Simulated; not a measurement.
# Sb2Hf, r2SCANh: a self-consistent calculation at fixed positions

Program: an electronic-structure code (development build), plane waves with its own PAW datasets. The cell is a known structure type with other elements put in, at an estimated volume. It was generated, and needn't be a real material.

## Input

Lengths are in Å, energies in eV and positions fractional. Keys for the starting density, mixing and convergence are left out.

```yaml
crystal:
  lattice:
    - [-2.46787, 2.46787, 3.13587]
    - [2.46787, -2.46787, 3.13587]
    - [2.46787, 2.46787, -3.13587]
  atoms:
    - { symbol: Sb, position: [0.75, 0.25, 0.5] }
    - { symbol: Sb, position: [0.25, 0.75, 0.5] }
    - { symbol: Hf, position: [0.0, 0.0, 0.0] }
kpoints:
  mp_grid: { grid: [3, 3, 3], shift: [0, 0, 0] }
magnetization:
  spin_polarized: false
scf:
  occupations: { method: gaussian, width: 0.139 }
hamiltonian:
  pseudopotentials: { kind: paw }
  xc: r2scanh
basis:
  ecutwfc: 500
```

## Result

The hybrid ran on the mesh above. Its free energy and density were then corrected to a 5×5×5 mesh, by adding the change that an r2SCAN run showed between the two meshes.

- Free energy: -28729.4911 eV per cell, -9576.4970 eV per atom (its zero depends on the PAW datasets)
- Valence electrons: 56
- k-points at the start of the run: 6
- Spin: not polarised

Electrons near each atom are the smooth valence density's integral over a sphere (radii in Å: Sb 1.40, Hf 1.40). The spheres may overlap, only waves up to 11 Å⁻¹ are summed, and the values aren't ionic charges.

| Atom | Electrons |
|---|---|
| Sb 1 | 13.29 |
| Sb 2 | 13.29 |
| Hf 3 | 24.00 |

Long-wave Fourier components of the smooth valence density, as its integral over the cell times exp(-iG·r), in electrons:

| h k l | d, Å | Re | Im |
|---|---|---|---|
| 0 1 0 | 3.879 | 20.0 | 0.00 |
| 0 1 -1 | 3.879 | 20.0 | 0.00 |
| 1 0 0 | 3.879 | 20.0 | 0.00 |
| 1 0 -1 | 3.879 | 20.0 | 0.00 |
| 0 0 1 | 3.490 | -1.01 | 0.00 |
| 1 -1 0 | 3.490 | -1.01 | 0.00 |
| 1 1 -1 | 3.136 | -0.67 | 0.00 |
| 1 -1 1 | 2.468 | 29.7 | 0.00 |
| 1 -1 -1 | 2.468 | 29.7 | 0.00 |
| 0 2 -1 | 2.333 | 28.3 | 0.00 |
| 1 1 0 | 2.333 | 28.3 | 0.00 |
| 1 1 -2 | 2.333 | 28.3 | 0.00 |
| 2 0 -1 | 2.333 | 28.3 | 0.00 |
| 0 1 1 | 2.082 | 12.6 | 0.00 |

This state isn't known to be the ground state.
